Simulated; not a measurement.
# F6CdCr, LDA with spin-orbit coupling: a self-consistent calculation at fixed positions

Program: an electronic-structure code (development build), plane waves with its own PAW datasets. The cell is a known structure type with other elements put in, at an estimated volume. It was generated, and needn't be a real material.

## Input

Lengths are in Å, energies in eV and positions fractional. Keys for the starting density, mixing and convergence are left out.

```yaml
crystal:
  lattice:
    - [5.223234, 0.0, 0.0]
    - [-2.611617, 4.523457, 0.0]
    - [0.0, -3.015635, 4.691505]
  atoms:
    - { symbol: F, position: [0.421, 0.23, 0.249] }
    - { symbol: F, position: [0.019, 0.44, 0.249] }
    - { symbol: F, position: [0.809, 0.828, 0.249] }
    - { symbol: F, position: [0.579, 0.77, 0.751] }
    - { symbol: F, position: [0.981, 0.56, 0.751] }
    - { symbol: F, position: [0.191, 0.172, 0.751] }
    - { symbol: Cd, position: [0.5, 0.0, 0.5] }
    - { symbol: Cr, position: [0.0, 0.0, 0.0], spin: 3, spin_axis: [1.0, 0.0, 0.0] }
kpoints:
  mp_grid: { grid: [4, 5, 4], shift: [0.0, 0.5, 0.0] }
magnetization:
  noncollinear: true
  spin_orbit: true
scf:
  occupations: { method: fermi_dirac }
hamiltonian:
  pseudopotentials: { kind: paw_fr }
  xc: lda
basis:
  ecutwfc: 420
```

## Result

- Free energy: -16205.4312 eV per cell, -2025.6789 eV per atom (its zero depends on the PAW datasets)
- Energy extrapolated to zero smearing: -16205.3488 eV per cell
- Valence electrons: 76
- k-points at the start of the run: 42
- Spin: spinor wavefunctions
- Total spin moment of the cell: about (2.0, 0.0, 0.0) μB

Electrons near each atom are the smooth valence density's integral over a sphere (radii in Å: F 0.96, Cd 1.40, Cr 1.40). The spheres may overlap, only waves up to 11 Å⁻¹ are summed, and the values aren't ionic charges. The spin moments are the program's own, under a smooth weight round each atom that overlaps its neighbours', so an atom can show some of a neighbour's spin and they needn't add up to the total.

| Atom | Electrons | Spin moment (x, y, z), μB |
|---|---|---|
| F 1 | 6.59 | 0.06, 0.00, 0.00 |
| F 2 | 6.59 | 0.06, 0.00, 0.00 |
| F 3 | 6.59 | 0.06, 0.00, 0.00 |
| F 4 | 6.59 | 0.06, 0.00, 0.00 |
| F 5 | 6.59 | 0.06, 0.00, 0.00 |
| F 6 | 6.59 | 0.06, 0.00, 0.00 |
| Cd 7 | 18.35 | 0.00, 0.00, 0.00 |
| Cr 8 | 13.47 | 1.92, 0.00, 0.00 |

Long-wave Fourier components of the smooth valence density, as its integral over the cell times exp(-iG·r), in electrons:

| h k l | d, Å | Re | Im |
|---|---|---|---|
| 0 0 1 | 4.691 | -4.98 | 0.00 |
| 0 1 -1 | 4.306 | 0.85 | 0.00 |
| 1 0 0 | 4.306 | 0.85 | 0.00 |
| 1 -1 0 | 4.306 | 0.85 | 0.00 |
| 0 1 0 | 3.805 | 21.4 | 0.00 |
| 1 0 -1 | 3.805 | 21.4 | 0.00 |
| 1 -1 1 | 3.805 | 21.4 | 0.00 |
| 1 0 1 | 2.777 | 24.9 | 0.00 |
| 1 -1 -1 | 2.777 | 24.9 | 0.00 |
| 0 1 -2 | 2.777 | 24.9 | 0.00 |
| 1 1 -1 | 2.612 | 7.19 | 0.00 |
| 1 -2 1 | 2.612 | 7.19 | 0.00 |
| 2 -1 0 | 2.612 | 7.19 | 0.00 |
| 0 1 1 | 2.390 | -8.09 | 0.00 |

This state isn't known to be the ground state.
